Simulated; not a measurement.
# O6Ti2B2, PBE: a self-consistent calculation at fixed positions

Program: an electronic-structure code (development build), plane waves with its own PAW datasets. The cell is strained, with displaced atoms. It was generated, and needn't be a real material.

## Input

Lengths are in Å, energies in eV and positions fractional. Keys for the starting density, mixing and convergence are left out.

```yaml
crystal:
  lattice:
    - [2.311969, 3.998413, -0.001808]
    - [-2.322921, 4.004736, -0.004478]
    - [0.006498, -2.671584, 4.952406]
  atoms:
    - { symbol: O, position: [0.951657, 0.278138, 0.766699] }
    - { symbol: O, position: [0.531154, 0.961893, 0.739004] }
    - { symbol: O, position: [0.273419, 0.529612, 0.766773] }
    - { symbol: O, position: [0.062615, 0.73037, 0.247051] }
    - { symbol: O, position: [0.440698, 0.088586, 0.231675] }
    - { symbol: O, position: [0.753028, 0.431198, 0.233999] }
    - { symbol: Ti, position: [0.028566, 0.976517, 0.021732] }
    - { symbol: Ti, position: [0.516978, 0.532797, 0.508031] }
    - { symbol: B, position: [0.260036, 0.246477, 0.750652] }
    - { symbol: B, position: [0.725835, 0.813418, 0.256534] }
kpoints:
  mp_grid: { grid: [5, 5, 4], shift: [0.5, 0.0, 0.5] }
magnetization:
  spin_polarized: true
  magnetic_field: 7.54
scf:
  occupations: { method: gaussian, width: 0.0326 }
hamiltonian:
  pseudopotentials: { kind: paw }
  xc: pbe
basis:
  ecutwfc: 420
```

## Result

- Free energy: -8724.6505 eV per cell, -872.4651 eV per atom (its zero depends on the PAW datasets)
- Energy extrapolated to zero smearing: -8724.6489 eV per cell
- Valence electrons: 66
- k-points at the start of the run: 50
- Spin: collinear
- Total spin moment of the cell: about 2.0 μB

Electrons near each atom are the smooth valence density's integral over a sphere (radii in Å: O 0.95, Ti 1.40, B 1.15). The spheres may overlap, only waves up to 11 Å⁻¹ are summed, and the values aren't ionic charges. The spin moments are the program's own, from other spheres that don't overlap.

| Atom | Electrons | Spin moment, μB |
|---|---|---|
| O 1 | 5.89 | -0.01 |
| O 2 | 6.03 | -0.01 |
| O 3 | 5.98 | -0.01 |
| O 4 | 5.91 | -0.01 |
| O 5 | 5.99 | -0.01 |
| O 6 | 5.75 | -0.02 |
| Ti 7 | 11.47 | 0.71 |
| Ti 8 | 11.57 | 0.62 |
| B 9 | 6.01 | 0.00 |
| B 10 | 4.66 | 0.01 |

Long-wave Fourier components of the smooth valence density, as its integral over the cell times exp(-iG·r), in electrons:

| h k l | d, Å | Re | Im |
|---|---|---|---|
| 0 0 1 | 4.950 | 1.91 | -0.72 |
| 0 1 0 | 3.875 | -1.19 | 0.16 |
| 1 0 0 | 3.868 | -1.23 | -1.89 |
| 1 1 -1 | 3.865 | -1.40 | 4.10 |
| 0 1 -1 | 3.535 | 9.01 | 0.59 |
| 1 0 -1 | 3.525 | 9.88 | -0.22 |
| 1 1 0 | 3.520 | 8.73 | -1.67 |
| 1 1 -2 | 2.724 | 19.0 | -2.24 |
| 0 1 1 | 2.724 | 16.9 | -2.85 |
| 1 0 1 | 2.723 | 18.4 | -4.07 |
| 0 0 2 | 2.475 | -12.7 | -2.97 |
| 0 1 -2 | 2.390 | 0.41 | 6.47 |
| 1 0 -2 | 2.386 | -0.25 | -0.20 |
| 1 1 1 | 2.383 | 1.92 | -0.04 |

This state isn't known to be the ground state.
